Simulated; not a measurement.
# SbLuPt, r2SCAN: a self-consistent calculation at fixed positions

Program: an electronic-structure code (development build), plane waves with its own PAW datasets. The cell is a known structure type with other elements put in, at an estimated volume. It was generated, and needn't be a real material.

## Input

Lengths are in Å, energies in eV and positions fractional. Keys for the starting density, mixing and convergence are left out.

```yaml
crystal:
  lattice:
    - [0.0, 3.217183, 3.217183]
    - [3.217183, 0.0, 3.217183]
    - [3.217183, 3.217183, 0.0]
  atoms:
    - { symbol: Sb, position: [0.0, 0.0, 0.0] }
    - { symbol: Lu, position: [0.5, 0.5, 0.5] }
    - { symbol: Pt, position: [0.25, 0.25, 0.25] }
kpoints:
  mp_grid: { grid: [5, 5, 5], shift: [0.0, 0.0, 0.0] }
magnetization:
  spin_polarized: false
scf:
  occupations: { method: fermi_dirac }
  lower_state_search: "off"
hamiltonian:
  pseudopotentials: { kind: paw }
  xc: r2scan
basis:
  ecutwfc: 500
```

## Result

- Free energy: -33783.5301 eV per cell, -11261.1767 eV per atom (its zero depends on the PAW datasets)
- Energy extrapolated to zero smearing: -33783.5284 eV per cell
- Valence electrons: 58
- k-points at the start of the run: 10
- Spin: not polarised

Electrons near each atom are the smooth valence density's integral over a sphere (radii in Å: Sb 1.40, Lu 1.40, Pt 1.40). The spheres may overlap, only waves up to 11 Å⁻¹ are summed, and the values aren't ionic charges.

| Atom | Electrons |
|---|---|
| Sb 1 | 13.25 |
| Lu 2 | 23.01 |
| Pt 3 | 17.27 |

Long-wave Fourier components of the smooth valence density, as its integral over the cell times exp(-iG·r), in electrons:

| h k l | d, Å | Re | Im |
|---|---|---|---|
| 0 0 1 | 3.715 | -8.79 | -12.9 |
| 0 1 0 | 3.715 | -8.79 | -12.9 |
| 1 0 0 | 3.715 | -8.79 | -12.9 |
| 1 1 1 | 3.715 | -8.79 | 12.9 |
| 0 1 1 | 3.217 | 15.7 | 0.00 |
| 1 0 1 | 3.217 | 15.7 | 0.00 |
| 1 1 0 | 3.217 | 15.7 | 0.00 |
| 1 2 1 | 2.275 | 28.7 | 0.00 |
| 2 1 1 | 2.275 | 28.7 | 0.00 |
| 0 1 -1 | 2.275 | 28.7 | 0.00 |
| 1 0 -1 | 2.275 | 28.7 | 0.00 |
| 1 1 2 | 2.275 | 28.7 | 0.00 |
| 1 -1 0 | 2.275 | 28.7 | 0.00 |
| 0 1 2 | 1.940 | -6.55 | 5.91 |

This state isn't known to be the ground state.
